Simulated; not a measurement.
# S3Re2, PBE with spin-orbit coupling: a self-consistent calculation at fixed positions

Program: an electronic-structure code (development build), plane waves with its own PAW datasets. The cell is a known structure type with other elements put in, at an estimated volume. It was generated, and needn't be a real material.

## Input

Lengths are in Å, energies in eV and positions fractional. Keys for the starting density, mixing and convergence are left out.

```yaml
crystal:
  lattice:
    - [0.69986602, -3.28134352, 0.0]
    - [0.69986602, -1.56603326, -2.88353263]
    - [7.34241218, 3.28134352, 0.0]
  atoms:
    - { symbol: S, position: [0.412, 0.794, 0.618] }
    - { symbol: S, position: [0.588, 0.206, 0.382] }
    - { symbol: S, position: [0.0, 0.0, 0.0] }
    - { symbol: Re, position: [0.798, 0.601, 0.197], spin: 2, spin_axis: [0.91298, 0.40801, 0.0] }
    - { symbol: Re, position: [0.202, 0.399, 0.803], spin: 2, spin_axis: [0.91298, 0.40801, 0.0] }
kpoints:
  mp_grid: { grid: [6, 6, 3], shift: [0.0, 0.0, 0.0] }
magnetization:
  noncollinear: true
  spin_orbit: true
scf:
  occupations: { method: fermi_dirac }
hamiltonian:
  pseudopotentials: { kind: paw_fr }
  xc: pbe
basis:
  ecutwfc: 420
```

## Result

- Free energy: -24494.6063 eV per cell, -4898.9213 eV per atom (its zero depends on the PAW datasets)
- Energy extrapolated to zero smearing: -24494.5389 eV per cell
- Valence electrons: 48
- k-points at the start of the run: 56
- Spin: spinor wavefunctions, with every site's spin moment under 0.01 μB

Electrons near each atom are the smooth valence density's integral over a sphere (radii in Å: S 1.32, Re 1.40). The spheres may overlap, only waves up to 11 Å⁻¹ are summed, and the values aren't ionic charges.

| Atom | Electrons |
|---|---|
| S 1 | 5.56 |
| S 2 | 5.56 |
| S 3 | 5.86 |
| Re 4 | 13.75 |
| Re 5 | 13.75 |

Long-wave Fourier components of the smooth valence density, as its integral over the cell times exp(-iG·r), in electrons:

| h k l | d, Å | Re | Im |
|---|---|---|---|
| 0 0 1 | 7.806 | 6.31 | 0.00 |
| 0 0 2 | 3.903 | -12.0 | 0.00 |
| 0 1 0 | 2.884 | -8.99 | 0.00 |
| 1 0 -1 | 2.884 | -8.99 | 0.00 |
| 1 1 0 | 2.884 | -8.99 | 0.00 |
| 0 1 1 | 2.820 | 2.96 | 0.00 |
| 1 0 0 | 2.820 | 2.96 | 0.00 |
| 1 1 -1 | 2.820 | 2.96 | 0.00 |
| 0 1 -1 | 2.603 | -7.67 | 0.00 |
| 1 0 -2 | 2.603 | -7.68 | 0.00 |
| 1 1 1 | 2.603 | -7.67 | 0.00 |
| 0 0 3 | 2.602 | -7.13 | 0.00 |
| 0 1 2 | 2.469 | 17.9 | 0.00 |
| 1 0 1 | 2.469 | 17.9 | 0.00 |

This state isn't known to be the ground state.
